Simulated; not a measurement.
# Mo2, r2SCAN: a self-consistent calculation at fixed positions

Program: an electronic-structure code (development build), plane waves with its own PAW datasets. The cell is strained, with displaced atoms. It was generated, and needn't be a real material.

## Input

Lengths are in Å, energies in eV and positions fractional. Keys for the starting density, mixing and convergence are left out.

```yaml
crystal:
  lattice:
    - [-3.00117, 0.005379, 3.156738]
    - [1.525086, -1.461124, 1.60018]
    - [1.570341, 1.557014, 1.650814]
  atoms:
    - { symbol: Mo, position: [0.993261, 0.985674, 0.994079] }
    - { symbol: Mo, position: [0.499183, 0.496294, 0.534345] }
kpoints:
  mp_grid: { grid: [4, 7, 7], shift: [0.0, 0.0, 0.0] }
magnetization:
  spin_polarized: false
scf:
  occupations: { method: tetrahedron }
  lower_state_search: "off"
hamiltonian:
  pseudopotentials: { kind: paw }
  xc: r2scan
basis:
  ecutwfc: 500
```

## Result

- Free energy: -9934.9033 eV per cell, -4967.4517 eV per atom (its zero depends on the PAW datasets)
- Valence electrons: 28
- k-points at the start of the run: 99
- Spin: not polarised

Electrons near each atom are the smooth valence density's integral over a sphere (radii in Å: Mo 1.40). The spheres may overlap, only waves up to 11 Å⁻¹ are summed, and the values aren't ionic charges.

| Atom | Electrons |
|---|---|
| Mo 1 | 13.04 |
| Mo 2 | 13.04 |

Long-wave Fourier components of the smooth valence density, as its integral over the cell times exp(-iG·r), in electrons:

| h k l | d, Å | Re | Im |
|---|---|---|---|
| 1 0 0 | 4.350 | -0.01 | 0.39 |
| 0 0 1 | 2.554 | 0.14 | 1.61 |
| 0 1 0 | 2.453 | -0.02 | 0.39 |
| 0 1 1 | 2.240 | 10.3 | -0.34 |
| 1 0 1 | 2.231 | 10.3 | -0.67 |
| 1 0 -1 | 2.175 | 9.85 | 1.12 |
| 2 0 0 | 2.175 | 9.93 | 0.47 |
| 1 1 0 | 2.161 | 9.80 | 0.79 |
| 1 -1 0 | 2.113 | 9.47 | -0.31 |
| 1 1 1 | 2.033 | 0.01 | 1.57 |
| 1 -1 -1 | 1.952 | 0.06 | -1.14 |
| 2 0 1 | 1.680 | 0.04 | 0.96 |
| 2 1 0 | 1.649 | -0.04 | 0.41 |
| 2 0 -1 | 1.633 | 0.07 | -0.48 |

This state isn't known to be the ground state.
